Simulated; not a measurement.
# Co2CrGa, a composed functional: a self-consistent calculation at fixed positions

Program: an electronic-structure code (development build), plane waves with its own PAW datasets. The cell matches entry 1524165 of the Crystallography Open Database, at 1.024 times its volume per atom.

## Input

Lengths are in Å, energies in eV and positions fractional. Keys for the starting density, mixing and convergence are left out.

```yaml
crystal:
  lattice:
    - [0.0, 2.925944, 2.925944]
    - [2.925944, 0.0, 2.925944]
    - [2.925944, 2.925944, 0.0]
  atoms:
    - { symbol: Co, position: [0.25, 0.25, 0.25] }
    - { symbol: Co, position: [0.75, 0.75, 0.75] }
    - { symbol: Cr, position: [0.0, 0.0, 0.0] }
    - { symbol: Ga, position: [0.5, 0.5, 0.5] }
kpoints:
  mp_grid: { grid: [3, 3, 3], shift: [0, 0, 0] }
magnetization:
  spin_polarized: false
scf:
  occupations: { method: fermi_dirac, width: 0.0212 }
hamiltonian:
  pseudopotentials: { kind: paw }
  xc: { exchange: pbe, correlation: pbe, exx: { coeff: 0.313 } }
basis:
  ecutwfc: 420
```

## Result

The hybrid ran on the mesh above. Its free energy and density were then corrected to a 5×5×5 mesh, by adding the change that a PBE run showed between the two meshes.

- Free energy: -17403.1311 eV per cell, -4350.7828 eV per atom (its zero depends on the PAW datasets)
- Valence electrons: 61
- k-points at the start of the run: 4
- Spin: not polarised

Electrons near each atom are the smooth valence density's integral over a sphere (radii in Å: Co 1.39, Cr 1.40, Ga 1.40). The spheres may overlap, only waves up to 11 Å⁻¹ are summed, and the values aren't ionic charges.

| Atom | Electrons |
|---|---|
| Co 1 | 17.04 |
| Co 2 | 17.04 |
| Cr 3 | 13.59 |
| Ga 4 | 12.48 |

Long-wave Fourier components of the smooth valence density, as its integral over the cell times exp(-iG·r), in electrons:

| h k l | d, Å | Re | Im |
|---|---|---|---|
| 0 1 0 | 3.379 | 0.38 | 0.00 |
| 1 0 0 | 3.379 | 0.38 | 0.00 |
| 0 0 1 | 3.379 | 0.38 | 0.00 |
| 1 1 1 | 3.379 | 0.38 | 0.00 |
| 0 1 1 | 2.926 | -6.92 | 0.00 |
| 1 0 1 | 2.926 | -6.92 | 0.00 |
| 1 1 0 | 2.926 | -6.92 | 0.00 |
| 0 1 -1 | 2.069 | 33.6 | 0.00 |
| 1 0 -1 | 2.069 | 33.6 | 0.00 |
| 1 1 2 | 2.069 | 33.6 | 0.00 |
| 1 2 1 | 2.069 | 33.6 | 0.00 |
| 1 -1 0 | 2.069 | 33.6 | 0.00 |
| 2 1 1 | 2.069 | 33.6 | 0.00 |
| 0 1 2 | 1.764 | -0.70 | 0.00 |

This state isn't known to be the ground state.
